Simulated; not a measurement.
# Si2S2Zr2, PBE: a self-consistent calculation at fixed positions

Program: an electronic-structure code (development build), plane waves with its own PAW datasets. The cell is a known structure type with other elements put in, then strained and with its atoms displaced. It was generated, and needn't be a real material.

## Input

Lengths are in Å, energies in eV and positions fractional. Keys for the starting density, mixing and convergence are left out.

```yaml
crystal:
  lattice:
    - [3.514057, -0.092036, -0.036728]
    - [-0.092036, 3.602414, -0.017318]
    - [-0.083472, -0.03936, 7.730875]
  atoms:
    - { symbol: Si, position: [0.040286, 0.954551, 0.028849] }
    - { symbol: Si, position: [0.451207, 0.530653, 0.988542] }
    - { symbol: S, position: [0.014875, 0.501896, 0.632499] }
    - { symbol: S, position: [0.530322, 0.98122, 0.387607] }
    - { symbol: Zr, position: [0.035589, 0.503752, 0.252231] }
    - { symbol: Zr, position: [0.45548, 0.055616, 0.758245] }
kpoints:
  mp_grid: { grid: [5, 5, 3], shift: [0.5, 0.5, 0.5] }
magnetization:
  spin_polarized: false
scf:
  occupations: { method: cold, width: 0.1638 }
  lower_state_search: "off"
hamiltonian:
  pseudopotentials: { kind: paw }
  xc: pbe
basis:
  ecutwfc: 420
```

## Result

- Free energy: -11448.1856 eV per cell, -1908.0309 eV per atom (its zero depends on the PAW datasets)
- Energy extrapolated to zero smearing: -11448.1842 eV per cell
- Valence electrons: 44
- k-points at the start of the run: 38
- Spin: not polarised

Electrons near each atom are the smooth valence density's integral over a sphere (radii in Å: Si 1.40, S 1.32, Zr 1.40). The spheres may overlap, only waves up to 11 Å⁻¹ are summed, and the values aren't ionic charges.

| Atom | Electrons |
|---|---|
| Si 1 | 4.05 |
| Si 2 | 4.04 |
| S 3 | 5.45 |
| S 4 | 5.40 |
| Zr 5 | 10.32 |
| Zr 6 | 10.32 |

Long-wave Fourier components of the smooth valence density, as its integral over the cell times exp(-iG·r), in electrons:

| h k l | d, Å | Re | Im |
|---|---|---|---|
| 0 0 1 | 7.729 | -0.57 | 0.10 |
| 0 0 2 | 3.865 | -11.3 | 0.56 |
| 0 1 0 | 3.599 | -0.49 | -1.00 |
| 1 0 0 | 3.510 | 0.17 | -4.16 |
| 0 1 -1 | 3.276 | -2.60 | -7.83 |
| 0 1 1 | 3.249 | 2.78 | 8.33 |
| 1 0 -1 | 3.222 | -1.08 | 7.61 |
| 1 0 1 | 3.170 | 0.71 | -9.67 |
| 0 1 -2 | 2.648 | 0.75 | -2.19 |
| 1 0 -2 | 2.627 | -0.19 | 6.97 |
| 0 1 2 | 2.620 | 0.82 | 6.08 |
| 1 -1 0 | 2.580 | -11.4 | -1.21 |
| 0 0 3 | 2.576 | 2.99 | -0.61 |
| 1 0 2 | 2.571 | -1.05 | -2.44 |

This state isn't known to be the ground state.
